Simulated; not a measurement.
# KRh2Sb9, a composed functional: a self-consistent calculation at fixed positions

Program: an electronic-structure code (development build), plane waves with its own PAW datasets. The cell is a known structure type with other elements put in, then strained and with its atoms displaced. It was generated, and needn't be a real material.

## Input

Lengths are in Å, energies in eV and positions fractional. Keys for the starting density, mixing and convergence are left out.

```yaml
crystal:
  lattice:
    - [4.596195, 7.952856, 0.000449]
    - [-4.575152, 7.940706, -0.000806]
    - [0.000605, -0.0001, 4.419382]
  atoms:
    - { symbol: K, position: [0.022107, 0.992574, 0.993394] }
    - { symbol: Rh, position: [0.332389, 0.332519, 0.01495] }
    - { symbol: Rh, position: [0.677451, 0.674014, 0.963583] }
    - { symbol: Sb, position: [0.2164, 0.21773, 0.495505] }
    - { symbol: Sb, position: [0.789117, 0.420402, 0.530878] }
    - { symbol: Sb, position: [0.57902, 0.188565, 0.495894] }
    - { symbol: Sb, position: [0.784765, 0.79385, 0.528286] }
    - { symbol: Sb, position: [0.198961, 0.580339, 0.499205] }
    - { symbol: Sb, position: [0.423953, 0.80695, 0.53071] }
    - { symbol: Sb, position: [0.017023, 0.479025, 0.021109] }
    - { symbol: Sb, position: [0.505144, 0.471336, 0.91919] }
    - { symbol: Sb, position: [0.537486, 0.98598, 0.962507] }
kpoints:
  mp_grid: { grid: [3, 3, 4], shift: [0.5, 0.5, 0.5] }
magnetization:
  spin_polarized: false
scf:
  occupations: { method: fermi_dirac }
  lower_state_search: "off"
hamiltonian:
  pseudopotentials: { kind: paw }
  xc:
    exchange: { pbe: { weight: 1.0, kappa: 1.276, mu: 0.2685 } }
    correlation: pbe
basis:
  ecutwfc: 420
```

## Result

- Free energy: -73263.0284 eV per cell, -6105.2524 eV per atom (its zero depends on the PAW datasets)
- Energy extrapolated to zero smearing: -73262.8993 eV per cell
- Valence electrons: 178
- k-points at the start of the run: 18
- Spin: not polarised

Electrons near each atom are the smooth valence density's integral over a sphere (radii in Å: K 1.40, Rh 1.40, Sb 1.40). The spheres may overlap, only waves up to 11 Å⁻¹ are summed, and the values aren't ionic charges.

| Atom | Electrons |
|---|---|
| K 1 | 7.80 |
| Rh 2 | 16.49 |
| Rh 3 | 16.42 |
| Sb 4 | 13.05 |
| Sb 5 | 13.02 |
| Sb 6 | 13.08 |
| Sb 7 | 13.11 |
| Sb 8 | 13.02 |
| Sb 9 | 13.02 |
| Sb 10 | 13.18 |
| Sb 11 | 13.15 |
| Sb 12 | 13.27 |

Long-wave Fourier components of the smooth valence density, as its integral over the cell times exp(-iG·r), in electrons:

| h k l | d, Å | Re | Im |
|---|---|---|---|
| 1 0 0 | 7.953 | -31.0 | 2.03 |
| 1 1 0 | 7.947 | -38.7 | 5.03 |
| 0 1 0 | 7.934 | -28.1 | -2.39 |
| 2 1 0 | 4.593 | 17.1 | -6.13 |
| 1 -1 0 | 4.586 | 12.4 | 3.01 |
| 1 2 0 | 4.582 | 15.3 | -2.48 |
| 0 0 1 | 4.419 | -2.10 | 14.5 |
| 2 0 0 | 3.976 | -3.45 | -10.0 |
| 2 2 0 | 3.973 | 0.16 | -2.21 |
| 0 2 0 | 3.967 | -0.34 | 10.5 |
| 1 0 1 | 3.863 | -14.1 | -9.35 |
| 1 0 -1 | 3.863 | 1.11 | 10.8 |
| 1 1 -1 | 3.862 | -13.1 | -0.77 |
| 1 1 1 | 3.862 | -2.01 | 4.30 |

This state isn't known to be the ground state.
